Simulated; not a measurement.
# Hg3Sr3O5, a composed functional: a self-consistent calculation at fixed positions

Program: an electronic-structure code (development build), plane waves with its own PAW datasets. The cell is a crystal's, with a point defect. It was generated, and needn't be a real material.

## Input

Lengths are in Å, energies in eV and positions fractional. Keys for the starting density, mixing and convergence are left out.

```yaml
crystal:
  lattice:
    - [3.866449, 0.022831, -0.011463]
    - [-1.913452, 3.381885, 0.027344]
    - [-0.056794, 0.123638, 19.394255]
  atoms:
    - { symbol: Hg, position: [0.381684, 0.002181, 0.663228] }
    - { symbol: Hg, position: [0.997769, 0.331873, 0.333756] }
    - { symbol: Hg, position: [0.627703, 0.620923, 0.002635] }
    - { symbol: Sr, position: [0.381824, 0.035014, 0.170559] }
    - { symbol: Sr, position: [0.030602, 0.390898, 0.837881] }
    - { symbol: Sr, position: [0.61389, 0.604705, 0.497877] }
    - { symbol: O, position: [0.613233, 0.620506, 0.09702] }
    - { symbol: O, position: [0.400814, 0.028722, 0.772457] }
    - { symbol: O, position: [0.969838, 0.325435, 0.438039] }
    - { symbol: O, position: [0.638604, 0.628286, 0.89804] }
    - { symbol: O, position: [0.00645, 0.380501, 0.231387] }
kpoints:
  mp_grid: { grid: [5, 5, 1], shift: [0.0, 0.0, 0.5] }
magnetization:
  spin_polarized: false
scf:
  occupations: { method: gaussian, width: 0.0155 }
  lower_state_search: "off"
hamiltonian:
  pseudopotentials: { kind: paw }
  xc: { exchange: r2scan, correlation: pbe }
total_charge: 2
basis:
  ecutwfc: 500
```

## Result

- Free energy: -55001.8119 eV per cell, -5000.1647 eV per atom (its zero depends on the PAW datasets)
- Energy extrapolated to zero smearing: -55001.8109 eV per cell
- Valence electrons: 118
- k-points at the start of the run: 13
- Spin: not polarised

Electrons near each atom are the smooth valence density's integral over a sphere (radii in Å: Hg 1.40, Sr 1.40, O 0.95). The spheres may overlap, only waves up to 11 Å⁻¹ are summed, and the values aren't ionic charges.

| Atom | Electrons |
|---|---|
| Hg 1 | 18.40 |
| Hg 2 | 18.65 |
| Hg 3 | 18.89 |
| Sr 4 | 8.01 |
| Sr 5 | 8.04 |
| Sr 6 | 7.97 |
| O 7 | 5.68 |
| O 8 | 5.50 |
| O 9 | 5.65 |
| O 10 | 5.58 |
| O 11 | 5.62 |

Long-wave Fourier components of the smooth valence density, as its integral over the cell times exp(-iG·r), in electrons:

| h k l | d, Å | Re | Im |
|---|---|---|---|
| 0 0 1 | 19.393 | 5.38 | -3.05 |
| 0 0 2 | 9.696 | -2.81 | 4.35 |
| 0 0 3 | 6.464 | 19.0 | -4.29 |
| 0 0 4 | 4.848 | -0.76 | 4.07 |
| 0 0 5 | 3.879 | -0.59 | -9.31 |
| 0 1 0 | 3.393 | -14.0 | -5.72 |
| 1 0 0 | 3.376 | -9.58 | 4.36 |
| 0 1 1 | 3.349 | -24.5 | 37.4 |
| 1 -1 0 | 3.342 | -4.45 | 4.96 |
| 0 1 -1 | 3.335 | -0.02 | 0.19 |
| 1 0 1 | 3.327 | -7.62 | -9.47 |
| 1 0 -1 | 3.326 | -24.4 | 35.3 |
| 1 -1 -1 | 3.300 | 3.89 | -3.26 |
| 1 -1 1 | 3.287 | 42.3 | -6.57 |

This state isn't known to be the ground state.
